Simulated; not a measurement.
# Ru4Se8, r2SCAN: a self-consistent calculation at fixed positions

Program: an electronic-structure code (development build), plane waves with its own PAW datasets. The cell is a slab in vacuum. It was generated, and needn't be a real material.

## Input

Lengths are in Å, energies in eV and positions fractional. Keys for the starting density, mixing and convergence are left out.

```yaml
crystal:
  lattice:
    - [6.039192, 0.0, 0.0]
    - [-0.007823, 6.037057, 0.0]
    - [0.0, 0.0, 22.30223493]
  atoms:
    - { symbol: Ru, position: [0.998382, 0.996885, 0.51639669] }
    - { symbol: Ru, position: [0.002409, 0.495079, 0.38146494] }
    - { symbol: Ru, position: [0.491217, 0.990111, 0.38112772] }
    - { symbol: Ru, position: [0.500021, 0.496484, 0.51742666] }
    - { symbol: Se, position: [0.378121, 0.384518, 0.61787893] }
    - { symbol: Se, position: [0.6176, 0.879555, 0.54782822] }
    - { symbol: Se, position: [0.119492, 0.617502, 0.48432658] }
    - { symbol: Se, position: [0.87485, 0.115417, 0.41052526] }
    - { symbol: Se, position: [0.622799, 0.617456, 0.41203436] }
    - { symbol: Se, position: [0.37522, 0.121641, 0.48463252] }
    - { symbol: Se, position: [0.882512, 0.374148, 0.54790833] }
    - { symbol: Se, position: [0.110986, 0.877528, 0.61887228] }
kpoints:
  mp_grid: { grid: [3, 3, 1], shift: [0.5, 0.5, 0.0] }
magnetization:
  spin_polarized: false
scf:
  occupations: { method: fermi_dirac }
  lower_state_search: "off"
hamiltonian:
  pseudopotentials: { kind: paw }
  xc: r2scan
efield:
  axis: 3
  dipole_correction: true
  amplitude: -0.208
basis:
  ecutwfc: 500
```

## Result

- Free energy: -67383.6419 eV per cell, -5615.3035 eV per atom (its zero depends on the PAW datasets)
- Energy extrapolated to zero smearing: -67383.4951 eV per cell
- Valence electrons: 192
- k-points at the start of the run: 5
- Spin: not polarised

Electrons near each atom are the smooth valence density's integral over a sphere (radii in Å: Ru 1.40, Se 1.40). The spheres may overlap, only waves up to 11 Å⁻¹ are summed, and the values aren't ionic charges.

| Atom | Electrons |
|---|---|
| Ru 1 | 15.24 |
| Ru 2 | 14.91 |
| Ru 3 | 14.89 |
| Ru 4 | 15.24 |
| Se 5 | 14.74 |
| Se 6 | 15.02 |
| Se 7 | 15.13 |
| Se 8 | 15.02 |
| Se 9 | 15.04 |
| Se 10 | 15.13 |
| Se 11 | 15.03 |
| Se 12 | 14.73 |

Long-wave Fourier components of the smooth valence density, as its integral over the cell times exp(-iG·r), in electrons:

| h k l | d, Å | Re | Im |
|---|---|---|---|
| 0 0 1 | 22.302 | -167 | -6.97 |
| 0 0 2 | 11.151 | 104 | 9.47 |
| 0 0 3 | 7.434 | -35.2 | -5.30 |
| 1 0 0 | 6.039 | 0.86 | -0.29 |
| 0 1 0 | 6.037 | -0.22 | 0.39 |
| 1 0 1 | 5.829 | 14.6 | -0.79 |
| 1 0 -1 | 5.829 | -15.9 | -1.52 |
| 0 1 1 | 5.827 | 0.27 | -0.49 |
| 0 1 -1 | 5.827 | 0.21 | 0.20 |
| 0 0 4 | 5.576 | -11.1 | -4.59 |
| 1 0 2 | 5.310 | -20.8 | 3.19 |
| 1 0 -2 | 5.310 | 21.0 | 4.04 |
| 0 1 2 | 5.309 | -0.44 | 0.08 |
| 0 1 -2 | 5.309 | -0.08 | -0.89 |

This state isn't known to be the ground state.
